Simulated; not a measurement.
# F6ReK, PBE with spin-orbit coupling: a self-consistent calculation at fixed positions

Program: an electronic-structure code (development build), plane waves with its own PAW datasets. The cell is a known structure type with other elements put in, then strained and with its atoms displaced. It was generated, and needn't be a real material.

## Input

Lengths are in Å, energies in eV and positions fractional. Keys for the starting density, mixing and convergence are left out.

```yaml
crystal:
  lattice:
    - [4.022211, 2.329738, 2.793491]
    - [-4.033484, 2.342099, 2.799478]
    - [0.005068, -4.66306, 2.78916]
  atoms:
    - { symbol: F, position: [0.196147, 0.922759, 0.28864] }
    - { symbol: F, position: [0.290481, 0.196722, 0.921931] }
    - { symbol: F, position: [0.925991, 0.287969, 0.194349] }
    - { symbol: F, position: [0.81158, 0.078239, 0.710069] }
    - { symbol: F, position: [0.710831, 0.812016, 0.078691] }
    - { symbol: F, position: [0.07742, 0.701898, 0.810882] }
    - { symbol: Re, position: [0.995408, 0.998604, 0.006004], spin: 2, spin_axis: [0.00093, -0.8582, 0.51332] }
    - { symbol: K, position: [0.503843, 0.505279, 0.499693] }
kpoints:
  mp_grid: { grid: [4, 4, 4], shift: [0.5, 0.5, 0.0] }
magnetization:
  noncollinear: true
  spin_orbit: true
scf:
  occupations: { method: fermi_dirac }
hamiltonian:
  pseudopotentials: { kind: paw_fr }
  xc: pbe
basis:
  ecutwfc: 420
```

## Result

- Free energy: -17285.5450 eV per cell, -2160.6931 eV per atom (its zero depends on the PAW datasets)
- Energy extrapolated to zero smearing: -17285.4780 eV per cell
- Valence electrons: 66
- k-points at the start of the run: 64
- Spin: spinor wavefunctions
- Total spin moment of the cell: about (0.4, -0.1, 1.8) μB

Electrons near each atom are the smooth valence density's integral over a sphere (radii in Å: F 0.96, Re 1.40, K 1.40). The spheres may overlap, only waves up to 11 Å⁻¹ are summed, and the values aren't ionic charges. The spin moments are the program's own, under a smooth weight round each atom that overlaps its neighbours', so an atom can show some of a neighbour's spin and they needn't add up to the total.

| Atom | Electrons | Spin moment (x, y, z), μB |
|---|---|---|
| F 1 | 6.72 | 0.04, -0.01, 0.16 |
| F 2 | 6.69 | 0.03, 0.00, 0.14 |
| F 3 | 6.73 | 0.04, -0.01, 0.18 |
| F 4 | 6.71 | 0.04, -0.01, 0.15 |
| F 5 | 6.74 | 0.04, 0.00, 0.18 |
| F 6 | 6.69 | 0.03, -0.01, 0.15 |
| Re 7 | 14.42 | 0.27, -0.03, 1.15 |
| K 8 | 7.75 | 0.00, 0.00, 0.00 |

Long-wave Fourier components of the smooth valence density, as its integral over the cell times exp(-iG·r), in electrons:

| h k l | d, Å | Re | Im |
|---|---|---|---|
| 0 1 0 | 5.375 | 17.4 | 0.04 |
| 0 0 1 | 5.367 | 17.7 | -0.51 |
| 1 0 0 | 5.360 | 17.7 | 0.23 |
| 0 1 -1 | 4.043 | 16.3 | 0.81 |
| 1 0 -1 | 4.032 | 16.6 | 0.18 |
| 1 -1 0 | 4.028 | 16.4 | 0.85 |
| 1 1 0 | 3.599 | 14.6 | 0.22 |
| 0 1 1 | 3.592 | 15.0 | -0.91 |
| 1 0 1 | 3.591 | 15.0 | -0.24 |
| 1 1 -1 | 3.232 | 8.94 | 1.56 |
| 1 -1 1 | 3.224 | 8.82 | -0.10 |
| 1 -1 -1 | 3.219 | 8.89 | 0.57 |
| 1 1 1 | 2.794 | -23.4 | 0.71 |
| 0 2 0 | 2.688 | 0.94 | -0.36 |

This state isn't known to be the ground state.
